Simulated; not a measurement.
# O, r2SCAN: a self-consistent calculation at fixed positions

Program: an electronic-structure code (development build), plane waves with its own PAW datasets. The system is an isolated atom, molecule or cluster in a periodic box.

## Input

Lengths are in Å, energies in eV and positions fractional. Keys for the starting density, mixing and convergence are left out.

```yaml
crystal:
  lattice:
    - [9.957423, 0.0, 0.0]
    - [0.0, 9.039919, 0.0]
    - [0.0, 0.0, 10.361369]
  atoms:
    - { symbol: O, position: [0.926971, 0.61917, 0.325599] }
kpoints:
  mp_grid: { grid: [1, 1, 1], shift: [0.0, 0.0, 0.0] }
magnetization:
  spin_polarized: false
scf:
  occupations: { method: fermi_dirac }
  lower_state_search: "off"
hamiltonian:
  pseudopotentials: { kind: paw }
  xc: r2scan
basis:
  ecutwfc: 500
```

## Result

- Free energy: -560.6442 eV per cell, -560.6442 eV per atom (its zero depends on the PAW datasets)
- Energy extrapolated to zero smearing: -560.4532 eV per cell
- Valence electrons: 6
- k-points at the start of the run: 1
- Spin: not polarised

Electrons near each atom are the smooth valence density's integral over a sphere (radii in Å: O 0.95). The spheres may overlap, only waves up to 11 Å⁻¹ are summed, and the values aren't ionic charges.

| Atom | Electrons |
|---|---|
| O 1 | 5.02 |

Long-wave Fourier components of the smooth valence density, as its integral over the cell times exp(-iG·r), in electrons:

| h k l | d, Å | Re | Im |
|---|---|---|---|
| 0 0 1 | 10.361 | -2.66 | -5.16 |
| 1 0 0 | 9.957 | 5.19 | 2.56 |
| 0 1 0 | 9.040 | -4.21 | 3.91 |
| 1 0 1 | 7.179 | -0.09 | -5.61 |
| 1 0 -1 | 7.179 | -4.51 | 3.34 |
| 0 1 1 | 6.812 | 5.23 | 1.89 |
| 0 1 -1 | 6.812 | -1.51 | -5.36 |
| 1 1 0 | 6.693 | -5.32 | 1.59 |
| 1 -1 0 | 6.693 | -1.97 | -5.19 |
| 1 1 1 | 5.622 | 3.73 | 3.88 |
| 1 1 -1 | 5.622 | 0.99 | -5.29 |
| 1 -1 1 | 5.622 | -3.60 | 4.00 |
| 1 -1 -1 | 5.622 | 5.35 | 0.60 |
| 0 0 2 | 5.181 | -3.07 | 4.29 |

This state isn't known to be the ground state.
